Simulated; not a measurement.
# CdMgC2O6, a composed functional: a self-consistent calculation at fixed positions

Program: an electronic-structure code (development build), plane waves with its own PAW datasets. The cell is disordered. It was generated, and needn't be a real material.

## Input

Lengths are in Å, energies in eV and positions fractional. Keys for the starting density, mixing and convergence are left out.

```yaml
crystal:
  lattice:
    - [4.745363, -0.456504, 0.139299]
    - [0.30099, 4.607118, -0.266492]
    - [-0.583219, -0.276245, 5.26309]
  atoms:
    - { symbol: Cd, position: [0.685664, 0.570878, 0.951538] }
    - { symbol: Mg, position: [0.042661, 0.142029, 0.219066] }
    - { symbol: C, position: [0.526297, 0.08273, 0.094845] }
    - { symbol: C, position: [0.041005, 0.970872, 0.659262] }
    - { symbol: O, position: [0.366037, 0.71198, 0.586464] }
    - { symbol: O, position: [0.187563, 0.720457, 0.918762] }
    - { symbol: O, position: [0.685558, 0.337373, 0.501064] }
    - { symbol: O, position: [0.31934, 0.302176, 0.632882] }
    - { symbol: O, position: [0.643791, 0.051995, 0.739448] }
    - { symbol: O, position: [0.653717, 0.869338, 0.392465] }
kpoints:
  mp_grid: { grid: [4, 4, 4], shift: [0.0, 0.5, 0.5] }
magnetization:
  spin_polarized: false
scf:
  occupations: { method: cold, width: 0.1065 }
  lower_state_search: "off"
hamiltonian:
  pseudopotentials: { kind: paw }
  xc:
    exchange: { pbe: { weight: 1.0, kappa: 1.283, mu: 0.1683 } }
    correlation: pbe
basis:
  ecutwfc: 420
```

## Result

- Free energy: -13988.8788 eV per cell, -1398.8879 eV per atom (its zero depends on the PAW datasets)
- Energy extrapolated to zero smearing: -13988.8783 eV per cell
- Valence electrons: 74
- k-points at the start of the run: 32
- Spin: not polarised

Electrons near each atom are the smooth valence density's integral over a sphere (radii in Å: Cd 1.40, Mg 1.40, C 1.06, O 0.95). The spheres may overlap, only waves up to 11 Å⁻¹ are summed, and the values aren't ionic charges.

| Atom | Electrons |
|---|---|
| Cd 1 | 18.55 |
| Mg 2 | 8.70 |
| C 3 | 3.16 |
| C 4 | 3.03 |
| O 5 | 5.26 |
| O 6 | 5.37 |
| O 7 | 5.30 |
| O 8 | 5.30 |
| O 9 | 5.33 |
| O 10 | 5.31 |

Long-wave Fourier components of the smooth valence density, as its integral over the cell times exp(-iG·r), in electrons:

| h k l | d, Å | Re | Im |
|---|---|---|---|
| 0 0 1 | 5.250 | 5.49 | 9.10 |
| 1 0 0 | 4.752 | -10.7 | 12.6 |
| 0 1 0 | 4.589 | -2.33 | 2.71 |
| 0 1 -1 | 3.679 | -4.10 | 16.1 |
| 1 0 -1 | 3.672 | 1.46 | 16.6 |
| 1 0 1 | 3.391 | 2.76 | -1.17 |
| 1 -1 0 | 3.372 | 8.58 | -1.63 |
| 0 1 1 | 3.268 | -16.0 | 0.64 |
| 1 1 0 | 3.235 | 5.80 | -11.6 |
| 1 1 -1 | 2.942 | 5.96 | -13.3 |
| 1 -1 1 | 2.878 | 11.4 | -15.1 |
| 1 -1 -1 | 2.798 | -0.57 | -6.50 |
| 0 0 2 | 2.625 | 8.30 | 0.62 |
| 1 1 1 | 2.598 | -7.84 | -8.29 |

This state isn't known to be the ground state.
